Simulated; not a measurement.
# Ag4Hg2Se3, a composed functional: a self-consistent calculation at fixed positions

Program: an electronic-structure code (development build), plane waves with its own PAW datasets. The cell is a crystal's, with a point defect. It was generated, and needn't be a real material.

## Input

Lengths are in Å, energies in eV and positions fractional. Keys for the starting density, mixing and convergence are left out.

```yaml
crystal:
  lattice:
    - [4.222277, -0.048424, 0.021841]
    - [-0.095964, 8.602013, 0.198032]
    - [-1.991032, 0.17882, 6.669829]
  atoms:
    - { symbol: Ag, position: [0.612853, 0.148638, 0.413722] }
    - { symbol: Ag, position: [0.413696, 0.630699, 0.122948] }
    - { symbol: Ag, position: [0.387683, 0.856678, 0.563942] }
    - { symbol: Ag, position: [0.643841, 0.3644, 0.917354] }
    - { symbol: Hg, position: [0.974638, 0.99175, 0.017661] }
    - { symbol: Hg, position: [0.989694, 0.49502, 0.474152] }
    - { symbol: Se, position: [0.795298, 0.886334, 0.262895] }
    - { symbol: Se, position: [0.785011, 0.615883, 0.724817] }
    - { symbol: Se, position: [0.216672, 0.132213, 0.720404] }
kpoints:
  mp_grid: { grid: [5, 2, 3], shift: [0.0, 0.5, 0.0] }
magnetization:
  spin_polarized: false
scf:
  occupations: { method: gaussian, width: 0.0808 }
  lower_state_search: "off"
hamiltonian:
  pseudopotentials: { kind: paw }
  xc: { exchange: r2scan, correlation: pbe }
total_charge: -1
basis:
  ecutwfc: 500
```

## Result

- Free energy: -74487.1508 eV per cell, -8276.3501 eV per atom (its zero depends on the PAW datasets)
- Energy extrapolated to zero smearing: -74487.1472 eV per cell
- Valence electrons: 165
- k-points at the start of the run: 15
- Spin: not polarised

Electrons near each atom are the smooth valence density's integral over a sphere (radii in Å: Ag 1.40, Hg 1.40, Se 1.40). The spheres may overlap, only waves up to 11 Å⁻¹ are summed, and the values aren't ionic charges.

| Atom | Electrons |
|---|---|
| Ag 1 | 17.90 |
| Ag 2 | 17.87 |
| Ag 3 | 17.96 |
| Ag 4 | 17.91 |
| Hg 5 | 18.74 |
| Hg 6 | 18.60 |
| Se 7 | 15.38 |
| Se 8 | 15.13 |
| Se 9 | 14.98 |

Long-wave Fourier components of the smooth valence density, as its integral over the cell times exp(-iG·r), in electrons:

| h k l | d, Å | Re | Im |
|---|---|---|---|
| 0 1 0 | 8.593 | 8.00 | 8.47 |
| 0 0 1 | 6.675 | -9.49 | 3.74 |
| 0 1 1 | 5.394 | 10.1 | -10.8 |
| 0 1 -1 | 5.157 | -15.4 | 7.61 |
| 0 2 0 | 4.297 | 22.3 | -10.3 |
| 1 0 0 | 4.052 | -5.72 | 19.7 |
| 1 0 -1 | 3.997 | -8.54 | 2.62 |
| 0 2 1 | 3.692 | 11.0 | -0.06 |
| 1 -1 0 | 3.677 | -1.05 | -9.71 |
| 1 -1 -1 | 3.675 | 12.1 | -2.90 |
| 1 1 0 | 3.653 | 7.09 | -9.03 |
| 1 1 -1 | 3.575 | 13.5 | 17.4 |
| 0 2 -1 | 3.539 | -2.90 | 9.33 |
| 0 0 2 | 3.337 | 15.6 | -4.20 |

This state isn't known to be the ground state.
